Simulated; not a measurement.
# Bi2, a composed functional: a self-consistent calculation at fixed positions

Program: an electronic-structure code (development build), plane waves with its own PAW datasets. The cell matches entry 8100521 of the Crystallography Open Database, at 0.960 times its volume per atom.

## Input

Lengths are in Å, energies in eV and positions fractional. Keys for the starting density, mixing and convergence are left out.

```yaml
crystal:
  lattice:
    - [3.29127919, 3.01418779, 0.0]
    - [3.29127919, -3.01418779, 0.0]
    - [1.13545521, 0.0, -3.05119184]
  atoms:
    - { symbol: Bi, position: [0.2518, 0.2518, 0.851] }
    - { symbol: Bi, position: [0.7482, 0.7482, 0.149] }
kpoints:
  mp_grid: { grid: [4, 4, 6], shift: [0.5, 0.5, 0.5] }
magnetization:
  spin_polarized: false
scf:
  occupations: { method: gaussian, width: 0.0495 }
  lower_state_search: "off"
hamiltonian:
  pseudopotentials: { kind: paw }
  xc: { exchange: pbe, correlation: vwn5 }
basis:
  ecutwfc: 420
```

## Result

- Free energy: -24990.8867 eV per cell, -12495.4433 eV per atom (its zero depends on the PAW datasets)
- Energy extrapolated to zero smearing: -24990.8849 eV per cell
- Valence electrons: 30
- k-points at the start of the run: 30
- Spin: not polarised

Electrons near each atom are the smooth valence density's integral over a sphere (radii in Å: Bi 1.40). The spheres may overlap, only waves up to 11 Å⁻¹ are summed, and the values aren't ionic charges.

| Atom | Electrons |
|---|---|
| Bi 1 | 12.89 |
| Bi 2 | 12.89 |

Long-wave Fourier components of the smooth valence density, as its integral over the cell times exp(-iG·r), in electrons:

| h k l | d, Å | Re | Im |
|---|---|---|---|
| 0 1 0 | 4.312 | -0.24 | 0.00 |
| 1 0 0 | 4.312 | -0.24 | 0.00 |
| 1 1 0 | 3.085 | -16.3 | 0.00 |
| 0 0 1 | 3.051 | 9.56 | 0.00 |
| 1 -1 0 | 3.014 | 15.9 | 0.00 |
| 1 0 1 | 2.838 | 11.9 | 0.00 |
| 0 1 1 | 2.838 | 11.9 | 0.00 |
| 1 1 1 | 2.688 | -8.51 | 0.00 |
| 0 1 -1 | 2.246 | -8.67 | 0.00 |
| 1 0 -1 | 2.246 | -8.67 | 0.00 |
| 0 2 0 | 2.156 | -9.97 | 0.00 |
| 2 0 0 | 2.156 | -9.97 | 0.00 |
| 1 -1 1 | 2.144 | 5.83 | 0.00 |
| 1 -1 -1 | 2.144 | 5.83 | 0.00 |

This state isn't known to be the ground state.
